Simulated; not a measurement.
# Cs4P6, r2SCAN: a self-consistent calculation at fixed positions

Program: an electronic-structure code (development build), plane waves with its own PAW datasets. The cell is strained, with displaced atoms. It was generated, and needn't be a real material.

## Input

Lengths are in Å, energies in eV and positions fractional. Keys for the starting density, mixing and convergence are left out.

```yaml
crystal:
  lattice:
    - [-5.069613, 0.134893, 4.830201]
    - [5.065547, 0.012965, 4.825905]
    - [-0.093729, 7.854121, 4.945542]
  atoms:
    - { symbol: Cs, position: [0.749864, 0.254643, 0.481263] }
    - { symbol: Cs, position: [0.244794, 0.771225, 0.490928] }
    - { symbol: P, position: [0.099529, 0.104731, 0.15215] }
    - { symbol: P, position: [0.25209, 0.262889, 0.845322] }
    - { symbol: P, position: [0.866169, 0.900939, 0.859149] }
    - { symbol: P, position: [0.73718, 0.742218, 0.124977] }
    - { symbol: P, position: [0.875287, 0.849156, 0.293878] }
    - { symbol: P, position: [0.149012, 0.152147, 0.719744] }
    - { symbol: Cs, position: [0.71514, 0.278447, 0.01316] }
    - { symbol: Cs, position: [0.28007, 0.717667, 0.010387] }
kpoints:
  mp_grid: { grid: [3, 3, 3], shift: [0.5, 0.5, 0.0] }
magnetization:
  spin_polarized: false
scf:
  occupations: { method: fermi_dirac, width: 0.0269 }
  lower_state_search: "off"
hamiltonian:
  pseudopotentials: { kind: paw }
  xc: r2scan
basis:
  ecutwfc: 500
```

## Result

- Free energy: -27303.4559 eV per cell, -2730.3456 eV per atom (its zero depends on the PAW datasets)
- Energy extrapolated to zero smearing: -27303.4559 eV per cell
- Valence electrons: 66
- k-points at the start of the run: 14
- Spin: not polarised

Electrons near each atom are the smooth valence density's integral over a sphere (radii in Å: Cs 1.40, P 1.39). The spheres may overlap, only waves up to 11 Å⁻¹ are summed, and the values aren't ionic charges.

| Atom | Electrons |
|---|---|
| Cs 1 | 6.68 |
| Cs 2 | 6.68 |
| P 3 | 4.82 |
| P 4 | 4.81 |
| P 5 | 4.78 |
| P 6 | 4.60 |
| P 7 | 4.77 |
| P 8 | 4.97 |
| Cs 9 | 6.70 |
| Cs 10 | 6.70 |

Long-wave Fourier components of the smooth valence density, as its integral over the cell times exp(-iG·r), in electrons:

| h k l | d, Å | Re | Im |
|---|---|---|---|
| 0 0 1 | 7.776 | 8.99 | -2.01 |
| 1 0 1 | 6.469 | 7.67 | 0.29 |
| 0 1 1 | 6.388 | 7.58 | 0.33 |
| 0 1 0 | 6.361 | 8.84 | -0.19 |
| 1 0 0 | 6.286 | 8.35 | 0.21 |
| 1 -1 0 | 5.066 | -1.24 | -0.43 |
| 1 1 1 | 4.826 | -2.93 | -2.42 |
| 1 -1 1 | 4.292 | 5.46 | 3.54 |
| 1 0 2 | 4.243 | -7.25 | 2.22 |
| 1 -1 -1 | 4.199 | 7.61 | -0.13 |
| 0 1 2 | 4.175 | -5.23 | 2.29 |
| 1 1 2 | 4.158 | 12.1 | 0.09 |
| 0 1 -1 | 4.152 | -6.72 | 0.28 |
| 1 0 -1 | 4.089 | -6.78 | 1.16 |

This state isn't known to be the ground state.
